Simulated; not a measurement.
# S4Tl3Ta, revPBE: a self-consistent calculation at fixed positions

Program: an electronic-structure code (development build), plane waves with its own PAW datasets. The cell is strained, with displaced atoms. It was generated, and needn't be a real material.

## Input

Lengths are in Å, energies in eV and positions fractional. Keys for the starting density, mixing and convergence are left out.

```yaml
crystal:
  lattice:
    - [-3.986773, 3.730483, 3.958564]
    - [3.782976, -3.708749, 3.733034]
    - [3.873927, 3.595904, -3.936831]
  atoms:
    - { symbol: S, position: [0.32146, 0.314175, 0.323445] }
    - { symbol: S, position: [0.665536, 0.018028, 0.002542] }
    - { symbol: S, position: [0.980887, 0.003546, 0.631454] }
    - { symbol: S, position: [0.009471, 0.661021, 0.046208] }
    - { symbol: Tl, position: [0.034083, 0.514075, 0.534961] }
    - { symbol: Tl, position: [0.493194, 0.989799, 0.486855] }
    - { symbol: Tl, position: [0.528191, 0.482656, 0.008161] }
    - { symbol: Ta, position: [0.978733, 0.941161, 0.962065] }
kpoints:
  mp_grid: { grid: [4, 4, 4], shift: [0.5, 0.0, 0.0] }
magnetization:
  spin_polarized: false
scf:
  occupations: { method: fermi_dirac }
  lower_state_search: "off"
hamiltonian:
  pseudopotentials: { kind: paw }
  xc: revpbe
basis:
  ecutwfc: 420
```

## Result

- Free energy: -47928.1865 eV per cell, -5991.0233 eV per atom (its zero depends on the PAW datasets)
- Energy extrapolated to zero smearing: -47928.1865 eV per cell
- Valence electrons: 76
- k-points at the start of the run: 32
- Spin: not polarised

Electrons near each atom are the smooth valence density's integral over a sphere (radii in Å: S 1.32, Tl 1.40, Ta 1.40). The spheres may overlap, only waves up to 11 Å⁻¹ are summed, and the values aren't ionic charges.

| Atom | Electrons |
|---|---|
| S 1 | 5.35 |
| S 2 | 5.28 |
| S 3 | 5.34 |
| S 4 | 5.62 |
| Tl 5 | 11.15 |
| Tl 6 | 11.22 |
| Tl 7 | 11.16 |
| Ta 8 | 11.56 |

Long-wave Fourier components of the smooth valence density, as the integral over the cell of the density times exp(-iG·r), in electrons:

| h k l | d, Å | Re | Im |
|---|---|---|---|
| 1 0 -1 | 5.569 | 4.00 | 1.14 |
| 1 -1 0 | 5.370 | 3.03 | -3.32 |
| 1 0 0 | 5.314 | 4.56 | 0.61 |
| 0 1 -1 | 5.289 | 2.29 | 0.73 |
| 0 1 0 | 5.282 | 4.34 | 3.03 |
| 0 0 1 | 5.212 | 3.65 | 1.04 |
| 1 1 -1 | 3.842 | 25.9 | 1.05 |
| 1 -1 -1 | 3.823 | 25.7 | -5.94 |
| 1 -1 1 | 3.662 | 22.6 | -5.23 |
| 2 -1 -1 | 3.193 | -0.94 | -8.01 |
| 2 0 -1 | 3.186 | -1.69 | -7.82 |
| 1 1 -2 | 3.142 | -1.90 | 6.90 |
| 1 0 -2 | 3.120 | -1.78 | 9.90 |
| 2 -1 0 | 3.096 | -0.74 | -1.55 |

This state isn't known to be the ground state.
